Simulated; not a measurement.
# SbLu2Hg2, a composed functional: a self-consistent calculation at fixed positions

Program: an electronic-structure code (development build), plane waves with its own PAW datasets. The cell is a crystal's, with a point defect. It was generated, and needn't be a real material.

## Input

Lengths are in Å, energies in eV and positions fractional. Keys for the starting density, mixing and convergence are left out.

```yaml
crystal:
  lattice:
    - [4.869429, -0.00451, 0.063716]
    - [-2.43862, 4.062227, -0.030219]
    - [0.103544, 0.003075, 7.886373]
  atoms:
    - { symbol: Sb, position: [0.286362, 0.662147, 0.308267] }
    - { symbol: Lu, position: [0.956064, 0.010993, 0.011924] }
    - { symbol: Lu, position: [0.984686, 0.93853, 0.536515] }
    - { symbol: Hg, position: [0.350718, 0.732434, 0.699815] }
    - { symbol: Hg, position: [0.640312, 0.282057, 0.240888] }
kpoints:
  mp_grid: { grid: [4, 5, 3], shift: [0.5, 0.0, 0.5] }
magnetization:
  spin_polarized: false
scf:
  occupations: { method: fermi_dirac, width: 0.0608 }
  lower_state_search: "off"
hamiltonian:
  pseudopotentials: { kind: paw }
  xc: { exchange: { b88: 0.72, rpw86: 0.28 }, correlation: lda }
basis:
  ecutwfc: 420
```

## Result

- Free energy: -64212.8940 eV per cell, -12842.5788 eV per atom (its zero depends on the PAW datasets)
- Energy extrapolated to zero smearing: -64212.8686 eV per cell
- Valence electrons: 105
- k-points at the start of the run: 30
- Spin: not polarised

Electrons near each atom are the smooth valence density's integral over a sphere (radii in Å: Sb 1.40, Lu 1.40, Hg 1.40). The spheres may overlap, only waves up to 11 Å⁻¹ are summed, and the values aren't ionic charges.

| Atom | Electrons |
|---|---|
| Sb 1 | 13.30 |
| Lu 2 | 22.64 |
| Lu 3 | 22.82 |
| Hg 4 | 18.67 |
| Hg 5 | 18.81 |

Long-wave Fourier components of the smooth valence density, as its integral over the cell times exp(-iG·r), in electrons:

| h k l | d, Å | Re | Im |
|---|---|---|---|
| 0 0 1 | 7.884 | -9.07 | -10.0 |
| 1 -1 0 | 4.179 | 8.81 | 7.23 |
| 1 0 0 | 4.172 | 17.5 | -3.99 |
| 0 1 0 | 4.060 | 27.5 | 15.6 |
| 0 0 2 | 3.942 | 1.52 | -15.0 |
| 1 -1 1 | 3.726 | -6.56 | 14.1 |
| 1 0 1 | 3.723 | 15.6 | 17.6 |
| 1 -1 -1 | 3.659 | 17.4 | -3.23 |
| 1 0 -1 | 3.653 | -10.0 | 5.14 |
| 0 1 1 | 3.611 | -17.2 | -7.64 |
| 0 1 -1 | 3.608 | 25.0 | -25.6 |
| 1 -1 2 | 2.900 | 47.8 | -7.92 |
| 1 0 2 | 2.899 | 48.2 | 4.84 |
| 1 -1 -2 | 2.837 | 50.0 | 6.83 |

This state isn't known to be the ground state.
